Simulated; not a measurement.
# Os4Cl8, PBE: a self-consistent calculation at fixed positions

Program: an electronic-structure code (development build), plane waves with its own PAW datasets. The cell is a known structure type with other elements put in, then strained and with its atoms displaced. It was generated, and needn't be a real material.

## Input

Lengths are in Å, energies in eV and positions fractional. Keys for the starting density, mixing and convergence are left out.

```yaml
crystal:
  lattice:
    - [6.024314, -0.051056, 0.035114]
    - [-0.051056, 6.099125, 0.075898]
    - [0.035114, 0.075898, 5.908701]
  atoms:
    - { symbol: Os, position: [0.005743, 0.009079, 0.995476] }
    - { symbol: Os, position: [0.445905, 0.969678, 0.502398] }
    - { symbol: Os, position: [0.513462, 0.49945, 0.928302] }
    - { symbol: Os, position: [0.990756, 0.444609, 0.49432] }
    - { symbol: Cl, position: [0.370283, 0.362525, 0.364822] }
    - { symbol: Cl, position: [0.117048, 0.628624, 0.82448] }
    - { symbol: Cl, position: [0.882821, 0.116018, 0.640801] }
    - { symbol: Cl, position: [0.649152, 0.882589, 0.150081] }
    - { symbol: Cl, position: [0.632711, 0.619596, 0.635229] }
    - { symbol: Cl, position: [0.881289, 0.392085, 0.11347] }
    - { symbol: Cl, position: [0.158017, 0.845883, 0.360575] }
    - { symbol: Cl, position: [0.447784, 0.098522, 0.867593] }
kpoints:
  mp_grid: { grid: [3, 3, 3], shift: [0.0, 0.5, 0.5] }
magnetization:
  spin_polarized: false
scf:
  occupations: { method: fermi_dirac }
  lower_state_search: "off"
hamiltonian:
  pseudopotentials: { kind: paw }
  xc: pbe
basis:
  ecutwfc: 420
```

## Result

- Free energy: -54164.7205 eV per cell, -4513.7267 eV per atom (its zero depends on the PAW datasets)
- Energy extrapolated to zero smearing: -54164.5739 eV per cell
- Valence electrons: 120
- k-points at the start of the run: 14
- Spin: not polarised

Electrons near each atom are the smooth valence density's integral over a sphere (radii in Å: Os 1.40, Cl 1.28). The spheres may overlap, only waves up to 11 Å⁻¹ are summed, and the values aren't ionic charges.

| Atom | Electrons |
|---|---|
| Os 1 | 14.61 |
| Os 2 | 14.99 |
| Os 3 | 14.98 |
| Os 4 | 14.81 |
| Cl 5 | 6.24 |
| Cl 6 | 6.30 |
| Cl 7 | 6.46 |
| Cl 8 | 6.32 |
| Cl 9 | 6.75 |
| Cl 10 | 6.30 |
| Cl 11 | 6.56 |
| Cl 12 | 6.35 |

Long-wave Fourier components of the smooth valence density, as its integral over the cell times exp(-iG·r), in electrons:

| h k l | d, Å | Re | Im |
|---|---|---|---|
| 0 1 0 | 6.097 | 0.66 | -1.34 |
| 1 0 0 | 6.023 | 0.06 | -1.14 |
| 0 0 1 | 5.907 | -2.10 | 7.04 |
| 1 -1 0 | 4.322 | -3.07 | 0.78 |
| 0 1 1 | 4.297 | 1.21 | -4.28 |
| 1 1 0 | 4.249 | 1.39 | -10.4 |
| 1 0 1 | 4.243 | -1.42 | 1.80 |
| 1 0 -1 | 4.192 | 2.36 | 11.2 |
| 0 1 -1 | 4.189 | 1.61 | 4.51 |
| 1 -1 -1 | 3.504 | 28.4 | -5.40 |
| 1 1 1 | 3.493 | 27.4 | 13.8 |
| 1 -1 1 | 3.473 | 29.1 | 1.49 |
| 1 1 -1 | 3.407 | 27.2 | 1.67 |
| 0 2 0 | 3.049 | 34.8 | 8.26 |

This state isn't known to be the ground state.
